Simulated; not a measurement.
# S4Sn2Nb2, r2SCAN: a self-consistent calculation at fixed positions

Program: an electronic-structure code (development build), plane waves with its own PAW datasets. The cell is a crystal's, with a point defect. It was generated, and needn't be a real material.

## Input

Lengths are in Å, energies in eV and positions fractional. Keys for the starting density, mixing and convergence are left out.

```yaml
crystal:
  lattice:
    - [3.295614, -0.001189, 0.006781]
    - [-1.648837, 2.897632, -0.016343]
    - [0.035433, -0.078157, 17.674505]
  atoms:
    - { symbol: S, position: [0.967802, 0.903371, 0.168136] }
    - { symbol: Sn, position: [0.949226, 0.904044, 0.657404] }
    - { symbol: S, position: [0.998907, 0.903011, 0.335673] }
    - { symbol: S, position: [0.046411, 0.016852, 0.842141] }
    - { symbol: Nb, position: [0.3642, 0.685926, 0.248293] }
    - { symbol: Nb, position: [0.551296, 0.301533, 0.756578] }
    - { symbol: Sn, position: [0.080307, 0.970443, 0.994468] }
    - { symbol: S, position: [0.82762, 0.883489, 0.473288] }
kpoints:
  mp_grid: { grid: [6, 6, 1], shift: [0.0, 0.0, 0.5] }
magnetization:
  spin_polarized: false
scf:
  occupations: { method: cold, width: 0.0307 }
  lower_state_search: "off"
hamiltonian:
  pseudopotentials: { kind: paw }
  xc: r2scan
basis:
  ecutwfc: 500
```

## Result

- Free energy: -24827.6014 eV per cell, -3103.4502 eV per atom (its zero depends on the PAW datasets)
- Energy extrapolated to zero smearing: -24827.6013 eV per cell
- Valence electrons: 78
- k-points at the start of the run: 20
- Spin: not polarised

Electrons near each atom are the smooth valence density's integral over a sphere (radii in Å: S 1.32, Sn 1.40, Nb 1.40). The spheres may overlap, only waves up to 11 Å⁻¹ are summed, and the values aren't ionic charges.

| Atom | Electrons |
|---|---|
| S 1 | 5.70 |
| Sn 2 | 12.53 |
| S 3 | 5.55 |
| S 4 | 5.71 |
| Nb 5 | 11.79 |
| Nb 6 | 11.95 |
| Sn 7 | 12.08 |
| S 8 | 4.84 |

Long-wave Fourier components of the smooth valence density, as the integral over the cell of the density times exp(-iG·r), in electrons:

| h k l | d, Å | Re | Im |
|---|---|---|---|
| 0 0 1 | 17.674 | 4.11 | 5.72 |
| 0 0 2 | 8.837 | -18.4 | -3.36 |
| 0 0 3 | 5.891 | 12.6 | 1.65 |
| 0 0 4 | 4.418 | 18.1 | 7.75 |
| 0 0 5 | 3.535 | 7.88 | -7.32 |
| 0 0 6 | 2.946 | 11.3 | 6.41 |
| 0 1 0 | 2.897 | 17.8 | 9.78 |
| 1 -1 0 | 2.865 | 19.4 | -9.90 |
| 1 0 0 | 2.864 | 11.9 | -2.30 |
| 0 1 -1 | 2.863 | -7.55 | -7.20 |
| 0 1 1 | 2.855 | 14.8 | 1.61 |
| 1 -1 1 | 2.832 | 13.8 | 2.62 |
| 1 0 -1 | 2.827 | 9.85 | -9.18 |
| 1 0 1 | 2.826 | -4.73 | -4.94 |

This state isn't known to be the ground state.
